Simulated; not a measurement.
# O2F4Sn4, PBE: a self-consistent calculation at fixed positions

Program: an electronic-structure code (development build), plane waves with its own PAW datasets. The cell matches entry 2106752 of the Crystallography Open Database, at 1.004 times its volume per atom.

## Input

Lengths are in Å, energies in eV and positions fractional. Keys for the starting density, mixing and convergence are left out.

```yaml
crystal:
  lattice:
    - [4.654057, 4.043262, 0.0]
    - [4.654057, -4.043262, 0.0]
    - [0.698299, 0.0, -5.0324]
  atoms:
    - { symbol: O, position: [0.392, 0.392, 0.697] }
    - { symbol: O, position: [0.608, 0.608, 0.303] }
    - { symbol: F, position: [0.854, 0.496, 0.801] }
    - { symbol: F, position: [0.504, 0.146, 0.199] }
    - { symbol: F, position: [0.146, 0.504, 0.199] }
    - { symbol: F, position: [0.496, 0.854, 0.801] }
    - { symbol: Sn, position: [0.2964, 0.7036, 0.5] }
    - { symbol: Sn, position: [0.7036, 0.2964, 0.5] }
    - { symbol: Sn, position: [0.2167, 0.2167, 0.9857] }
    - { symbol: Sn, position: [0.7833, 0.7833, 0.0143] }
kpoints:
  mp_grid: { grid: [3, 3, 4], shift: [0.0, 0.0, 0.5] }
magnetization:
  spin_polarized: false
scf:
  occupations: { method: fermi_dirac }
  lower_state_search: "off"
hamiltonian:
  pseudopotentials: { kind: paw }
  xc: pbe
basis:
  ecutwfc: 420
```

## Result

- Free energy: -28467.8124 eV per cell, -2846.7812 eV per atom (its zero depends on the PAW datasets)
- Energy extrapolated to zero smearing: -28467.8124 eV per cell
- Valence electrons: 96
- k-points at the start of the run: 12
- Spin: not polarised

Electrons near each atom are the smooth valence density's integral over a sphere (radii in Å: O 0.95, F 0.96, Sn 1.40). The spheres may overlap, only waves up to 11 Å⁻¹ are summed, and the values aren't ionic charges.

| Atom | Electrons |
|---|---|
| O 1 | 5.74 |
| O 2 | 5.74 |
| F 3 | 6.69 |
| F 4 | 6.69 |
| F 5 | 6.69 |
| F 6 | 6.69 |
| Sn 7 | 12.17 |
| Sn 8 | 12.17 |
| Sn 9 | 12.23 |
| Sn 10 | 12.23 |

Long-wave Fourier components of the smooth valence density, as its integral over the cell times exp(-iG·r), in electrons:

| h k l | d, Å | Re | Im |
|---|---|---|---|
| 0 1 0 | 6.079 | -15.7 | 0.00 |
| 1 0 0 | 6.079 | -15.7 | 0.00 |
| 0 0 1 | 5.032 | 4.47 | 0.00 |
| 1 1 0 | 4.610 | -10.6 | 0.00 |
| 0 1 1 | 4.062 | 9.84 | 0.00 |
| 1 0 1 | 4.062 | 9.84 | 0.00 |
| 1 -1 0 | 4.043 | -1.71 | 0.00 |
| 0 1 -1 | 3.715 | 11.6 | 0.00 |
| 1 0 -1 | 3.715 | 11.6 | 0.00 |
| 1 1 1 | 3.659 | -30.9 | 0.00 |
| 1 1 -1 | 3.188 | -46.4 | 0.00 |
| 1 -1 1 | 3.152 | 23.5 | 0.00 |
| 1 -1 -1 | 3.152 | 23.5 | 0.00 |
| 0 2 0 | 3.040 | -18.5 | 0.00 |

This state isn't known to be the ground state.
